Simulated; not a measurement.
# Os4Zr2, r2SCAN0: a self-consistent calculation at fixed positions

Program: an electronic-structure code (development build), plane waves with its own PAW datasets. The cell is a known structure type with other elements put in, then strained and with its atoms displaced. It was generated, and needn't be a real material.

## Input

Lengths are in Å, energies in eV and positions fractional. Keys for the starting density, mixing and convergence are left out.

```yaml
crystal:
  lattice:
    - [0.020475, 3.515123, 3.530958]
    - [3.532162, -0.003519, 3.554952]
    - [3.522143, 3.529099, 0.0065]
  atoms:
    - { symbol: Os, position: [0.602612, 0.651668, 0.650642] }
    - { symbol: Os, position: [0.066581, 0.614307, 0.673741] }
    - { symbol: Os, position: [0.54809, 0.679884, 0.126455] }
    - { symbol: Os, position: [0.566924, 0.227694, 0.596945] }
    - { symbol: Zr, position: [0.985016, 0.023769, 0.936625] }
    - { symbol: Zr, position: [0.27877, 0.236079, 0.223148] }
kpoints:
  mp_grid: { grid: [3, 3, 3], shift: [0, 0, 0] }
magnetization:
  spin_polarized: false
scf:
  occupations: { method: fermi_dirac }
hamiltonian:
  pseudopotentials: { kind: paw }
  xc: r2scan0
basis:
  ecutwfc: 500
```

## Result

The hybrid ran on the mesh above. Its free energy and density were then corrected to a 5×5×5 mesh, by adding the change that an r2SCAN run showed between the two meshes.

- Free energy: -53960.6787 eV per cell, -8993.4464 eV per atom (its zero depends on the PAW datasets)
- Valence electrons: 88
- k-points at the start of the run: 14
- Spin: not polarised

Electrons near each atom are the smooth valence density's integral over a sphere (radii in Å: Os 1.40, Zr 1.40). The spheres may overlap, only waves up to 11 Å⁻¹ are summed, and the values aren't ionic charges.

| Atom | Electrons |
|---|---|
| Os 1 | 15.93 |
| Os 2 | 15.96 |
| Os 3 | 15.89 |
| Os 4 | 15.92 |
| Zr 5 | 10.41 |
| Zr 6 | 10.45 |

Long-wave Fourier components of the smooth valence density, as its integral over the cell times exp(-iG·r), in electrons:

| h k l | d, Å | Re | Im |
|---|---|---|---|
| 0 1 0 | 4.087 | -10.3 | 7.13 |
| 1 1 1 | 4.081 | -6.80 | -8.62 |
| 0 0 1 | 4.071 | -4.83 | 13.4 |
| 1 0 0 | 4.050 | -13.9 | 3.36 |
| 1 1 0 | 3.540 | -0.35 | -1.06 |
| 1 0 1 | 3.524 | -1.10 | 3.75 |
| 0 1 1 | 3.517 | 2.53 | -1.00 |
| 1 2 1 | 2.506 | 11.2 | 9.17 |
| 0 1 -1 | 2.503 | 10.8 | 7.77 |
| 1 1 2 | 2.493 | 8.08 | 5.17 |
| 2 1 1 | 2.491 | 7.95 | 4.37 |
| 1 -1 0 | 2.486 | 9.84 | -1.01 |
| 1 0 -1 | 2.484 | 10.6 | -7.50 |
| 1 2 0 | 2.140 | 17.2 | 2.80 |

This state isn't known to be the ground state.
